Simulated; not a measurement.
# Y2O4Cu2, LDA +U: a self-consistent calculation at fixed positions

Program: an electronic-structure code (development build), plane waves with its own PAW datasets. The cell is strained, with displaced atoms. It was generated, and needn't be a real material.

## Input

Lengths are in Å, energies in eV and positions fractional. Keys for the starting density, mixing and convergence are left out.

```yaml
crystal:
  lattice:
    - [1.826813, 3.151256, 0.004224]
    - [-1.822627, 3.14884, 6.9e-05]
    - [0.013387, 0.007987, 11.717313]
  atoms:
    - { symbol: "Y", position: [0.002786, 0.987689, 0.003621] }
    - { symbol: "Y", position: [0.003663, 0.983596, 0.500994] }
    - { symbol: O, position: [0.322493, 0.342381, 0.092959] }
    - { symbol: O, position: [0.645184, 0.675697, 0.589716] }
    - { symbol: O, position: [0.329604, 0.339373, 0.415097] }
    - { symbol: O, position: [0.666068, 0.665513, 0.912808] }
    - { symbol: Cu, position: [0.319784, 0.330479, 0.247676] }
    - { symbol: Cu, position: [0.66409, 0.671728, 0.752648] }
kpoints:
  mp_grid: { grid: [6, 6, 2], shift: [0.0, 0.0, 0.5] }
magnetization:
  spin_polarized: true
scf:
  occupations: { method: gaussian, width: 0.0134 }
hamiltonian:
  pseudopotentials: { kind: paw }
  xc: lda
  hubbard:
    projectors: all-electron-ortho-atomic
    sites:
      - { species: Cu, l: d, u_eff: 4.52 }
      - { species: O, l: p, u_eff: 0.0 }
    v: [{ species: [Cu, O], l: [d, p], v: 1.58, r_cut: 2.176 }]
basis:
  ecutwfc: 420
```

## Result

- Free energy: -22830.8991 eV per cell, -2853.8624 eV per atom (its zero depends on the PAW datasets)
- Energy extrapolated to zero smearing: -22830.8991 eV per cell
- Valence electrons: 84
- k-points at the start of the run: 36
- Spin: collinear, with every site's spin moment under 0.01 μB

Electrons near each atom are the smooth valence density's integral over a sphere (radii in Å: Y 1.40, O 0.95, Cu 1.40). The spheres may overlap, only waves up to 11 Å⁻¹ are summed, and the values aren't ionic charges.

| Atom | Electrons |
|---|---|
| Y 1 | 8.85 |
| Y 2 | 8.89 |
| O 3 | 5.67 |
| O 4 | 5.64 |
| O 5 | 5.64 |
| O 6 | 5.64 |
| Cu 7 | 18.79 |
| Cu 8 | 18.73 |

Long-wave Fourier components of the smooth valence density, as the integral over the cell of the density times exp(-iG·r), in electrons:

| h k l | d, Å | Re | Im |
|---|---|---|---|
| 0 0 1 | 11.717 | 0.45 | -0.19 |
| 0 0 2 | 5.859 | -7.88 | -0.75 |
| 0 0 3 | 3.906 | -2.06 | -0.29 |
| 1 0 0 | 3.160 | -12.4 | -1.50 |
| 0 1 0 | 3.156 | -12.8 | 1.44 |
| 1 1 0 | 3.150 | -14.3 | -0.13 |
| 1 0 1 | 3.053 | -33.7 | -1.48 |
| 1 0 -1 | 3.049 | 34.5 | 2.26 |
| 0 1 -1 | 3.048 | 33.5 | -0.47 |
| 0 1 1 | 3.046 | -34.4 | 0.36 |
| 1 1 1 | 3.043 | 32.3 | 0.96 |
| 1 1 -1 | 3.041 | -33.4 | -1.39 |
| 0 0 4 | 2.929 | 28.4 | 0.01 |
| 1 0 2 | 2.784 | 17.7 | 0.34 |

This state isn't known to be the ground state.
